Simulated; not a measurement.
# Sr2Ag2As2, PBEsol: a self-consistent calculation at fixed positions

Program: an electronic-structure code (development build), plane waves with its own PAW datasets. The cell is strained, with displaced atoms. It was generated, and needn't be a real material.

## Input

Lengths are in Å, energies in eV and positions fractional. Keys for the starting density, mixing and convergence are left out.

```yaml
crystal:
  lattice:
    - [4.451842, 0.074091, 0.084515]
    - [-2.161756, 3.889036, -0.102644]
    - [0.154716, -0.127647, 8.479667]
  atoms:
    - { symbol: Sr, position: [0.987602, 0.972103, 0.005858] }
    - { symbol: Sr, position: [0.001634, 0.991402, 0.500357] }
    - { symbol: Ag, position: [0.360735, 0.674994, 0.740898] }
    - { symbol: Ag, position: [0.698212, 0.365737, 0.242474] }
    - { symbol: As, position: [0.360783, 0.701637, 0.264608] }
    - { symbol: As, position: [0.664164, 0.310564, 0.755295] }
kpoints:
  mp_grid: { grid: [5, 5, 2], shift: [0.0, 0.0, 0.0] }
magnetization:
  spin_polarized: false
scf:
  occupations: { method: fermi_dirac, width: 0.1258 }
  lower_state_search: "off"
hamiltonian:
  pseudopotentials: { kind: paw }
  xc: pbesol
basis:
  ecutwfc: 420
```

## Result

- Free energy: -31659.5549 eV per cell, -5276.5925 eV per atom (its zero depends on the PAW datasets)
- Energy extrapolated to zero smearing: -31659.5416 eV per cell
- Valence electrons: 88
- k-points at the start of the run: 26
- Spin: not polarised

Electrons near each atom are the smooth valence density's integral over a sphere (radii in Å: Sr 1.40, Ag 1.40, As 1.40). The spheres may overlap, only waves up to 11 Å⁻¹ are summed, and the values aren't ionic charges.

| Atom | Electrons |
|---|---|
| Sr 1 | 8.02 |
| Sr 2 | 8.04 |
| Ag 3 | 18.19 |
| Ag 4 | 18.19 |
| As 5 | 14.14 |
| As 6 | 14.13 |

Long-wave Fourier components of the smooth valence density, as the integral over the cell of the density times exp(-iG·r), in electrons:

| h k l | d, Å | Re | Im |
|---|---|---|---|
| 0 0 1 | 8.472 | -1.02 | -0.26 |
| 0 0 2 | 4.236 | -41.6 | -0.68 |
| 1 0 0 | 3.927 | -15.8 | 4.15 |
| 0 1 0 | 3.923 | -12.5 | 3.83 |
| 1 -1 0 | 3.814 | -14.5 | 0.32 |
| 0 1 -1 | 3.603 | 1.92 | -3.87 |
| 1 0 1 | 3.587 | 6.72 | -0.44 |
| 1 -1 1 | 3.542 | -6.53 | -2.17 |
| 1 0 -1 | 3.539 | -5.19 | 6.14 |
| 0 1 1 | 3.518 | -1.91 | 0.07 |
| 1 -1 -1 | 3.417 | 7.01 | -3.10 |
| 0 1 -2 | 2.924 | 29.9 | -1.14 |
| 1 0 2 | 2.906 | 32.7 | -3.51 |
| 1 -1 2 | 2.904 | 30.1 | -2.24 |

This state isn't known to be the ground state.
